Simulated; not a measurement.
# Cu4B2Mg2S8, r2SCAN: a self-consistent calculation at fixed positions

Program: an electronic-structure code (development build), plane waves with its own PAW datasets. The cell is a known structure type with other elements put in, at an estimated volume. It was generated, and needn't be a real material.

## Input

Lengths are in Å, energies in eV and positions fractional. Keys for the starting density, mixing and convergence are left out.

```yaml
crystal:
  lattice:
    - [7.418594, 0.0, 0.0]
    - [0.0, 6.324883, 0.0]
    - [0.0, 0.0, 6.06102]
  atoms:
    - { symbol: Cu, position: [0.25258, 0.17753, 0.4935] }
    - { symbol: Cu, position: [0.24742, 0.82247, 0.9935] }
    - { symbol: Cu, position: [0.74742, 0.17753, 0.4935] }
    - { symbol: Cu, position: [0.75258, 0.82247, 0.9935] }
    - { symbol: B, position: [0.0, 0.3227, 0.0001] }
    - { symbol: B, position: [0.5, 0.6773, 0.5001] }
    - { symbol: Mg, position: [0.0, 0.6544, 0.5008] }
    - { symbol: Mg, position: [0.5, 0.3456, 0.0008] }
    - { symbol: S, position: [0.2286, 0.1643, 0.121] }
    - { symbol: S, position: [0.2714, 0.8357, 0.621] }
    - { symbol: S, position: [0.7714, 0.1643, 0.121] }
    - { symbol: S, position: [0.7286, 0.8357, 0.621] }
    - { symbol: S, position: [0.0, 0.3083, 0.6574] }
    - { symbol: S, position: [0.5, 0.6917, 0.1574] }
    - { symbol: S, position: [0.0, 0.6368, 0.1078] }
    - { symbol: S, position: [0.5, 0.3632, 0.6078] }
kpoints:
  mp_grid: { grid: [3, 3, 3], shift: [0.0, 0.0, 0.0] }
magnetization:
  spin_polarized: false
scf:
  occupations: { method: fermi_dirac }
  lower_state_search: "off"
hamiltonian:
  pseudopotentials: { kind: paw }
  xc: r2scan
basis:
  ecutwfc: 500
```

## Result

- Free energy: -37947.1962 eV per cell, -2371.6998 eV per atom (its zero depends on the PAW datasets)
- Energy extrapolated to zero smearing: -37947.0562 eV per cell
- Valence electrons: 150
- k-points at the start of the run: 8
- Spin: not polarised

Electrons near each atom are the smooth valence density's integral over a sphere (radii in Å: Cu 1.40, B 1.15, Mg 1.40, S 1.32). The spheres may overlap, only waves up to 11 Å⁻¹ are summed, and the values aren't ionic charges.

| Atom | Electrons |
|---|---|
| Cu 1 | 18.80 |
| Cu 2 | 18.80 |
| Cu 3 | 18.80 |
| Cu 4 | 18.80 |
| B 5 | 2.55 |
| B 6 | 2.55 |
| Mg 7 | 9.22 |
| Mg 8 | 9.22 |
| S 9 | 5.48 |
| S 10 | 5.48 |
| S 11 | 5.48 |
| S 12 | 5.48 |
| S 13 | 5.50 |
| S 14 | 5.50 |
| S 15 | 5.48 |
| S 16 | 5.48 |

Long-wave Fourier components of the smooth valence density, as its integral over the cell times exp(-iG·r), in electrons:

| h k l | d, Å | Re | Im |
|---|---|---|---|
| 0 1 0 | 6.325 | 19.1 | 0.00 |
| 1 1 0 | 4.813 | 0.00 | 7.52 |
| 1 -1 0 | 4.813 | 0.00 | -7.52 |
| 1 0 1 | 4.694 | -7.84 | 0.33 |
| 1 0 -1 | 4.694 | -7.84 | -0.33 |
| 0 1 1 | 4.376 | -1.90 | 41.3 |
| 0 1 -1 | 4.376 | 1.90 | 41.3 |
| 1 1 1 | 3.769 | 6.27 | 0.04 |
| 1 1 -1 | 3.769 | 6.27 | -0.04 |
| 1 -1 1 | 3.769 | 6.27 | 0.04 |
| 1 -1 -1 | 3.769 | 6.27 | -0.04 |
| 2 0 0 | 3.709 | -44.1 | 0.00 |
| 2 1 0 | 3.200 | -47.4 | 0.00 |
| 2 -1 0 | 3.200 | -47.4 | 0.00 |

This state isn't known to be the ground state.
